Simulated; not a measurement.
# Tb4Zn8, PBE: a self-consistent calculation at fixed positions

Program: an electronic-structure code (development build), plane waves with its own PAW datasets. The cell matches entry 1539733 of the Crystallography Open Database, at 0.978 times its volume per atom.

## Input

Lengths are in Å, energies in eV and positions fractional. Keys for the starting density, mixing and convergence are left out.

```yaml
crystal:
  lattice:
    - [0.0, 0.0, 7.5395418]
    - [-4.45919971, 7.08984958, 0.0]
    - [2.22959985, 3.54492479, -3.7697709]
  atoms:
    - { symbol: Tb, position: [0.155, 0.625, 0.25], spin: 6.0 }
    - { symbol: Tb, position: [0.655, 0.125, 0.25], spin: 6.0 }
    - { symbol: Tb, position: [0.345, 0.875, 0.75], spin: 6.0 }
    - { symbol: Tb, position: [0.845, 0.375, 0.75], spin: 6.0 }
    - { symbol: Zn, position: [0.188, 0.022, 0.044] }
    - { symbol: Zn, position: [0.688, 0.522, 0.044] }
    - { symbol: Zn, position: [0.394, 0.228, 0.456] }
    - { symbol: Zn, position: [0.894, 0.728, 0.456] }
    - { symbol: Zn, position: [0.312, 0.478, 0.956] }
    - { symbol: Zn, position: [0.812, 0.978, 0.956] }
    - { symbol: Zn, position: [0.106, 0.272, 0.544] }
    - { symbol: Zn, position: [0.606, 0.772, 0.544] }
kpoints:
  mp_grid: { grid: [4, 3, 5], shift: [0.0, 0.0, 0.0] }
magnetization:
  spin_polarized: true
scf:
  occupations: { method: fermi_dirac }
hamiltonian:
  pseudopotentials: { kind: paw }
  xc: pbe
basis:
  ecutwfc: 420
```

## Result

- Free energy: -66331.9670 eV per cell, -5527.6639 eV per atom (its zero depends on the PAW datasets)
- Energy extrapolated to zero smearing: -66331.4901 eV per cell
- Valence electrons: 172
- k-points at the start of the run: 31
- Spin: collinear
- Total spin moment of the cell: about 24.4 μB

Electrons near each atom are the smooth valence density's integral over a sphere (radii in Å: Tb 1.40, Zn 1.40). The spheres may overlap, only waves up to 11 Å⁻¹ are summed, and the values aren't ionic charges. The spin moments are the program's own, from other spheres that don't overlap.

| Atom | Electrons | Spin moment, μB |
|---|---|---|
| Tb 1 | 16.80 | 5.89 |
| Tb 2 | 16.80 | 5.89 |
| Tb 3 | 16.80 | 5.89 |
| Tb 4 | 16.80 | 5.89 |
| Zn 5 | 11.39 | 0.01 |
| Zn 6 | 11.39 | 0.01 |
| Zn 7 | 11.39 | 0.01 |
| Zn 8 | 11.39 | 0.01 |
| Zn 9 | 11.39 | 0.01 |
| Zn 10 | 11.39 | 0.01 |
| Zn 11 | 11.39 | 0.01 |
| Zn 12 | 11.39 | 0.01 |

Long-wave Fourier components of the smooth valence density, as its integral over the cell times exp(-iG·r), in electrons:

| h k l | d, Å | Re | Im |
|---|---|---|---|
| 1 1 0 | 5.165 | -8.20 | 0.00 |
| 1 -1 -1 | 5.165 | 8.20 | 0.00 |
| 1 1 -1 | 3.838 | -14.9 | 0.00 |
| 1 -1 0 | 3.838 | -14.9 | 0.00 |
| 2 0 -1 | 3.770 | 12.8 | 0.00 |
| 0 2 1 | 3.545 | 11.1 | 0.00 |
| 2 2 -1 | 2.667 | -30.2 | 0.00 |
| 2 -2 -1 | 2.667 | 30.2 | 0.00 |
| 2 0 0 | 2.667 | -30.2 | 0.00 |
| 2 0 -2 | 2.667 | 30.2 | 0.00 |
| 1 3 0 | 2.604 | 66.6 | 0.00 |
| 1 -3 -1 | 2.604 | 66.6 | 0.00 |
| 1 1 1 | 2.604 | 66.6 | 0.00 |
| 1 -1 -2 | 2.604 | 66.6 | 0.00 |

This state isn't known to be the ground state. An open f shell has many self-consistent states, and a run often ends in a higher one.
